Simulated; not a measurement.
# Zn2Se2, a composed functional: a self-consistent calculation at fixed positions

Program: an electronic-structure code (development build), plane waves with its own PAW datasets. The cell is strained, with displaced atoms. It was generated, and needn't be a real material.

## Input

Lengths are in Å, energies in eV and positions fractional. Keys for the starting density, mixing and convergence are left out.

```yaml
crystal:
  lattice:
    - [-2.823383, 5.741216, 2.822308]
    - [2.854835, -0.006404, 2.866567]
    - [2.836732, 2.871433, 0.011699]
  atoms:
    - { symbol: Zn, position: [0.018576, 0.997959, 0.974305] }
    - { symbol: Zn, position: [0.493137, 0.495475, 0.996795] }
    - { symbol: Se, position: [0.135133, 0.363627, 0.236115] }
    - { symbol: Se, position: [0.618643, 0.840033, 0.278413] }
kpoints:
  mp_grid: { grid: [3, 5, 6], shift: [0.5, 0.5, 0.0] }
magnetization:
  spin_polarized: false
scf:
  occupations: { method: cold, width: 0.0483 }
  lower_state_search: "off"
hamiltonian:
  pseudopotentials: { kind: paw }
  xc:
    exchange: { pbe: { weight: 1.0, kappa: 0.686, mu: 0.2504 } }
    correlation: { pbe: { weight: 1.0, beta: 0.0772 } }
basis:
  ecutwfc: 420
```

## Result

- Free energy: -17617.5687 eV per cell, -4404.3922 eV per atom (its zero depends on the PAW datasets)
- Energy extrapolated to zero smearing: -17617.5687 eV per cell
- Valence electrons: 56
- k-points at the start of the run: 46
- Spin: not polarised

Electrons near each atom are the smooth valence density's integral over a sphere (radii in Å: Zn 1.40, Se 1.40). The spheres may overlap, only waves up to 11 Å⁻¹ are summed, and the values aren't ionic charges.

| Atom | Electrons |
|---|---|
| Zn 1 | 11.25 |
| Zn 2 | 11.39 |
| Se 3 | 15.17 |
| Se 4 | 15.11 |

Long-wave Fourier components of the smooth valence density, as its integral over the cell times exp(-iG·r), in electrons:

| h k l | d, Å | Re | Im |
|---|---|---|---|
| 1 0 0 | 6.557 | -1.18 | -2.77 |
| 1 0 1 | 3.457 | 1.29 | -1.60 |
| 0 1 0 | 3.453 | -1.42 | 0.90 |
| 0 1 1 | 3.437 | -1.01 | 0.05 |
| 1 -1 0 | 3.313 | 21.2 | 21.9 |
| 1 1 1 | 3.303 | 15.6 | 24.4 |
| 0 0 1 | 3.285 | 16.4 | -21.3 |
| 2 0 0 | 3.278 | 16.8 | -24.2 |
| 2 0 1 | 2.873 | -4.76 | 1.76 |
| 1 1 0 | 2.849 | -4.41 | -3.05 |
| 1 -1 -1 | 2.838 | -4.76 | -0.06 |
| 2 -1 0 | 2.627 | 0.14 | -2.84 |
| 2 1 1 | 2.624 | 0.75 | -2.09 |
| 1 0 -1 | 2.597 | 2.36 | -4.78 |

This state isn't known to be the ground state.
